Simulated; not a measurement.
# Ge2S4N4C4, a composed functional: a self-consistent calculation at fixed positions

Program: an electronic-structure code (development build), plane waves with its own PAW datasets. The cell is a known structure type with other elements put in, at an estimated volume. It was generated, and needn't be a real material.

## Input

Lengths are in Å, energies in eV and positions fractional. Keys for the starting density, mixing and convergence are left out.

```yaml
crystal:
  lattice:
    - [4.68242, 0.0, 0.0]
    - [-0.306077, 5.432134, 0.0]
    - [-1.244605, -1.832067, 9.519492]
  atoms:
    - { symbol: Ge, position: [0.67838, 0.18264, 0.24364] }
    - { symbol: Ge, position: [0.32162, 0.81736, 0.75636] }
    - { symbol: S, position: [0.23741, 0.86145, 0.09592] }
    - { symbol: S, position: [0.76259, 0.13855, 0.90408] }
    - { symbol: S, position: [0.1209, 0.2832, 0.62518] }
    - { symbol: S, position: [0.8791, 0.7168, 0.37482] }
    - { symbol: "N", position: [0.3627, 0.4093, 0.15043] }
    - { symbol: "N", position: [0.6373, 0.5907, 0.84957] }
    - { symbol: "N", position: [0.4208, 0.2229, 0.40715] }
    - { symbol: "N", position: [0.5792, 0.7771, 0.59285] }
    - { symbol: C, position: [0.3161, 0.598, 0.12839] }
    - { symbol: C, position: [0.6839, 0.402, 0.87161] }
    - { symbol: C, position: [0.3003, 0.2494, 0.49937] }
    - { symbol: C, position: [0.6997, 0.7506, 0.50063] }
kpoints:
  mp_grid: { grid: [4, 4, 2], shift: [0.0, 0.5, 0.5] }
magnetization:
  spin_polarized: false
scf:
  occupations: { method: fermi_dirac, width: 0.0124 }
  lower_state_search: "off"
hamiltonian:
  pseudopotentials: { kind: paw }
  xc: { exchange: { b88: 0.5, pbe: 0.5 }, correlation: pbe }
basis:
  ecutwfc: 420
```

## Result

- Free energy: -14753.0934 eV per cell, -1053.7924 eV per atom (its zero depends on the PAW datasets)
- Energy extrapolated to zero smearing: -14753.0934 eV per cell
- Valence electrons: 88
- k-points at the start of the run: 16
- Spin: not polarised

Electrons near each atom are the smooth valence density's integral over a sphere (radii in Å: Ge 1.40, S 1.32, N 1.02, C 1.06). The spheres may overlap, only waves up to 11 Å⁻¹ are summed, and the values aren't ionic charges.

| Atom | Electrons |
|---|---|
| Ge 1 | 12.50 |
| Ge 2 | 12.50 |
| S 3 | 5.77 |
| S 4 | 5.77 |
| S 5 | 5.79 |
| S 6 | 5.79 |
| N 7 | 5.49 |
| N 8 | 5.49 |
| N 9 | 5.50 |
| N 10 | 5.50 |
| C 11 | 5.20 |
| C 12 | 5.20 |
| C 13 | 5.20 |
| C 14 | 5.20 |

Long-wave Fourier components of the smooth valence density, as its integral over the cell times exp(-iG·r), in electrons:

| h k l | d, Å | Re | Im |
|---|---|---|---|
| 0 0 1 | 9.520 | -2.39 | 0.00 |
| 0 1 0 | 5.334 | 2.67 | 0.00 |
| 0 1 -1 | 5.081 | 14.7 | 0.00 |
| 0 0 2 | 4.760 | -13.4 | 0.00 |
| 1 0 0 | 4.629 | -20.6 | 0.00 |
| 1 0 -1 | 4.413 | -9.36 | 0.00 |
| 0 1 1 | 4.318 | -19.9 | 0.00 |
| 1 0 1 | 3.951 | 7.43 | 0.00 |
| 0 1 -2 | 3.941 | -7.19 | 0.00 |
| 1 -1 0 | 3.646 | -8.36 | 0.00 |
| 1 0 -2 | 3.578 | 22.7 | 0.00 |
| 1 -1 1 | 3.426 | -15.5 | 0.00 |
| 1 1 -1 | 3.417 | -6.34 | 0.00 |
| 1 -1 -1 | 3.383 | -4.85 | 0.00 |

This state isn't known to be the ground state.
